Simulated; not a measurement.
# SnPb4Cu2Zn, PBE: a self-consistent calculation at fixed positions

Program: an electronic-structure code (development build), plane waves with its own PAW datasets. The cell is a known structure type with other elements put in, then strained and with its atoms displaced. It was generated, and needn't be a real material.

## Input

Lengths are in Å, energies in eV and positions fractional. Keys for the starting density, mixing and convergence are left out.

```yaml
crystal:
  lattice:
    - [-0.087648, 5.991178, 0.023487]
    - [6.092547, -0.087648, -0.001604]
    - [3.004048, 2.928358, -6.009856]
  atoms:
    - { symbol: Sn, position: [0.522385, 0.454711, 0.010638] }
    - { symbol: Pb, position: [0.72051, 0.611705, 0.213683] }
    - { symbol: Pb, position: [0.313598, 0.901162, 0.715455] }
    - { symbol: Pb, position: [0.13935, 0.061772, 0.260427] }
    - { symbol: Pb, position: [0.913168, 0.311537, 0.744226] }
    - { symbol: Cu, position: [0.704433, 0.240274, 0.531438] }
    - { symbol: Cu, position: [0.232461, 0.776672, 0.504555] }
    - { symbol: Zn, position: [0.006131, 0.012406, 0.008876] }
kpoints:
  mp_grid: { grid: [4, 4, 3], shift: [0.5, 0.5, 0.0] }
magnetization:
  spin_polarized: false
scf:
  occupations: { method: fermi_dirac }
  lower_state_search: "off"
hamiltonian:
  pseudopotentials: { kind: paw }
  xc: pbe
basis:
  ecutwfc: 420
```

## Result

- Free energy: -70211.6179 eV per cell, -8776.4522 eV per atom (its zero depends on the PAW datasets)
- Energy extrapolated to zero smearing: -70211.5469 eV per cell
- Valence electrons: 120
- k-points at the start of the run: 24
- Spin: not polarised

Electrons near each atom are the smooth valence density's integral over a sphere (radii in Å: Sn 1.40, Pb 1.40, Cu 1.40, Zn 1.40). The spheres may overlap, only waves up to 11 Å⁻¹ are summed, and the values aren't ionic charges.

| Atom | Electrons |
|---|---|
| Sn 1 | 12.35 |
| Pb 2 | 12.21 |
| Pb 3 | 12.31 |
| Pb 4 | 12.37 |
| Pb 5 | 12.23 |
| Cu 6 | 18.55 |
| Cu 7 | 19.07 |
| Zn 8 | 11.84 |

Long-wave Fourier components of the smooth valence density, as its integral over the cell times exp(-iG·r), in electrons:

| h k l | d, Å | Re | Im |
|---|---|---|---|
| 0 0 1 | 6.021 | -13.3 | 2.61 |
| 0 1 1 | 5.436 | 0.60 | -0.20 |
| 0 1 0 | 5.434 | 10.1 | -5.14 |
| 1 0 0 | 5.379 | 6.51 | -1.47 |
| 1 0 1 | 5.346 | 5.40 | 6.55 |
| 1 -1 0 | 4.334 | -12.5 | -22.5 |
| 1 1 1 | 4.210 | -13.1 | 4.63 |
| 1 -1 -1 | 3.527 | 59.7 | 36.9 |
| 1 -1 1 | 3.507 | 40.5 | -28.6 |
| 1 1 0 | 3.459 | 49.5 | -27.7 |
| 1 1 2 | 3.442 | 40.4 | 27.3 |
| 0 1 2 | 3.352 | -2.27 | 0.25 |
| 0 1 -1 | 3.351 | -13.8 | -4.93 |
| 1 0 -1 | 3.346 | 0.02 | 6.05 |

This state isn't known to be the ground state.
